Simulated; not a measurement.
# Pd3Gd3Mg3, PBEsol: a self-consistent calculation at fixed positions

Program: an electronic-structure code (development build), plane waves with its own PAW datasets. The cell is strained, with displaced atoms. It was generated, and needn't be a real material.

## Input

Lengths are in Å, energies in eV and positions fractional. Keys for the starting density, mixing and convergence are left out.

```yaml
crystal:
  lattice:
    - [7.627259, 0.016983, -0.026852]
    - [-3.798922, 6.628074, 0.054102]
    - [-0.014466, 0.025303, 4.136484]
  atoms:
    - { symbol: Pd, position: [0.353272, 0.639091, 0.497685] }
    - { symbol: Pd, position: [0.624831, 0.314466, 0.465382] }
    - { symbol: Gd, position: [0.39202, 0.981985, 0.010818] }
    - { symbol: Gd, position: [0.579979, 0.583877, 0.039469] }
    - { symbol: Gd, position: [0.001639, 0.392351, 0.997989] }
    - { symbol: Pd, position: [0.031335, 0.036608, 0.949364] }
    - { symbol: Mg, position: [0.733049, 0.961412, 0.589771] }
    - { symbol: Mg, position: [0.214883, 0.211068, 0.555112] }
    - { symbol: Mg, position: [0.00334, 0.77745, 0.44805] }
kpoints:
  mp_grid: { grid: [3, 3, 4], shift: [0.0, 0.5, 0.5] }
magnetization:
  spin_polarized: false
scf:
  occupations: { method: gaussian, width: 0.0155 }
  lower_state_search: "off"
hamiltonian:
  pseudopotentials: { kind: paw }
  xc: pbesol
basis:
  ecutwfc: 420
```

## Result

- Free energy: -54120.9499 eV per cell, -6013.4389 eV per atom (its zero depends on the PAW datasets)
- Energy extrapolated to zero smearing: -54120.9331 eV per cell
- Valence electrons: 138
- k-points at the start of the run: 18
- Spin: not polarised

Electrons near each atom are the smooth valence density's integral over a sphere (radii in Å: Pd 1.40, Gd 1.40, Mg 1.40). The spheres may overlap, only waves up to 11 Å⁻¹ are summed, and the values aren't ionic charges.

| Atom | Electrons |
|---|---|
| Pd 1 | 17.29 |
| Pd 2 | 17.22 |
| Gd 3 | 15.84 |
| Gd 4 | 15.89 |
| Gd 5 | 15.80 |
| Pd 6 | 17.52 |
| Mg 7 | 9.06 |
| Mg 8 | 9.52 |
| Mg 9 | 8.96 |

Long-wave Fourier components of the smooth valence density, as its integral over the cell times exp(-iG·r), in electrons:

| h k l | d, Å | Re | Im |
|---|---|---|---|
| 0 1 0 | 6.636 | 1.35 | -4.10 |
| 1 0 0 | 6.626 | -5.67 | -7.20 |
| 1 -1 0 | 6.600 | 8.67 | 3.03 |
| 0 0 1 | 4.136 | 2.27 | 1.74 |
| 1 1 0 | 3.834 | 18.5 | -15.9 |
| 1 -2 0 | 3.819 | 17.3 | -14.2 |
| 2 -1 0 | 3.813 | 16.5 | 7.95 |
| 0 1 1 | 3.530 | 13.0 | 7.93 |
| 1 -1 -1 | 3.524 | 12.7 | -3.74 |
| 1 0 -1 | 3.509 | 11.6 | -9.52 |
| 1 0 1 | 3.509 | 15.6 | 4.90 |
| 0 1 -1 | 3.491 | 4.74 | -14.1 |
| 1 -1 1 | 3.486 | -6.14 | 7.56 |
| 0 2 0 | 3.318 | 12.6 | -2.62 |

This state isn't known to be the ground state.
